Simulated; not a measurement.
# BaLu4Ni3, PBE: a self-consistent calculation at fixed positions

Program: an electronic-structure code (development build), plane waves with its own PAW datasets. The cell is a known structure type with other elements put in, then strained and with its atoms displaced. It was generated, and needn't be a real material.

## Input

Lengths are in Å, energies in eV and positions fractional. Keys for the starting density, mixing and convergence are left out.

```yaml
crystal:
  lattice:
    - [4.789867, 0.172401, -0.044353]
    - [0.172401, 4.860873, 0.02059]
    - [-0.083719, 0.038866, 9.569571]
  atoms:
    - { symbol: Ba, position: [0.016126, 0.988089, 0.008469] }
    - { symbol: Lu, position: [0.0246, 0.549453, 0.335757] }
    - { symbol: Lu, position: [0.462976, 0.996215, 0.315654] }
    - { symbol: Lu, position: [0.016899, 0.4769, 0.709884] }
    - { symbol: Lu, position: [0.499237, 0.976277, 0.691417] }
    - { symbol: Ni, position: [0.00157, 0.011546, 0.502042] }
    - { symbol: Ni, position: [0.503853, 0.520602, 0.156374] }
    - { symbol: Ni, position: [0.500884, 0.49325, 0.858753] }
kpoints:
  mp_grid: { grid: [4, 4, 2], shift: [0.5, 0.0, 0.0] }
magnetization:
  spin_polarized: false
scf:
  occupations: { method: fermi_dirac }
  lower_state_search: "off"
hamiltonian:
  pseudopotentials: { kind: paw }
  xc: pbe
basis:
  ecutwfc: 420
```

## Result

- Free energy: -82398.7338 eV per cell, -10299.8417 eV per atom (its zero depends on the PAW datasets)
- Energy extrapolated to zero smearing: -82398.6167 eV per cell
- Valence electrons: 164
- k-points at the start of the run: 16
- Spin: not polarised

Electrons near each atom are the smooth valence density's integral over a sphere (radii in Å: Ba 1.40, Lu 1.40, Ni 1.38). The spheres may overlap, only waves up to 11 Å⁻¹ are summed, and the values aren't ionic charges.

| Atom | Electrons |
|---|---|
| Ba 1 | 7.37 |
| Lu 2 | 22.83 |
| Lu 3 | 22.85 |
| Lu 4 | 22.83 |
| Lu 5 | 22.79 |
| Ni 6 | 17.47 |
| Ni 7 | 17.36 |
| Ni 8 | 17.41 |

Long-wave Fourier components of the smooth valence density, as its integral over the cell times exp(-iG·r), in electrons:

| h k l | d, Å | Re | Im |
|---|---|---|---|
| 0 0 1 | 9.568 | -24.3 | 1.79 |
| 0 1 0 | 4.851 | -8.76 | 7.77 |
| 0 0 2 | 4.784 | -45.4 | 9.54 |
| 1 0 0 | 4.780 | -9.70 | -10.8 |
| 0 1 1 | 4.343 | -20.8 | -3.52 |
| 0 1 -1 | 4.311 | -36.9 | 0.58 |
| 1 0 -1 | 4.308 | -24.1 | 1.65 |
| 1 0 1 | 4.245 | -33.1 | 6.11 |
| 1 1 0 | 3.534 | -23.6 | -2.97 |
| 0 1 2 | 3.422 | 23.0 | -11.0 |
| 1 0 -2 | 3.413 | 23.6 | 0.55 |
| 0 1 -2 | 3.391 | 27.7 | 3.03 |
| 1 0 2 | 3.351 | 32.8 | 9.89 |
| 1 1 -1 | 3.322 | 29.0 | 4.05 |

This state isn't known to be the ground state.
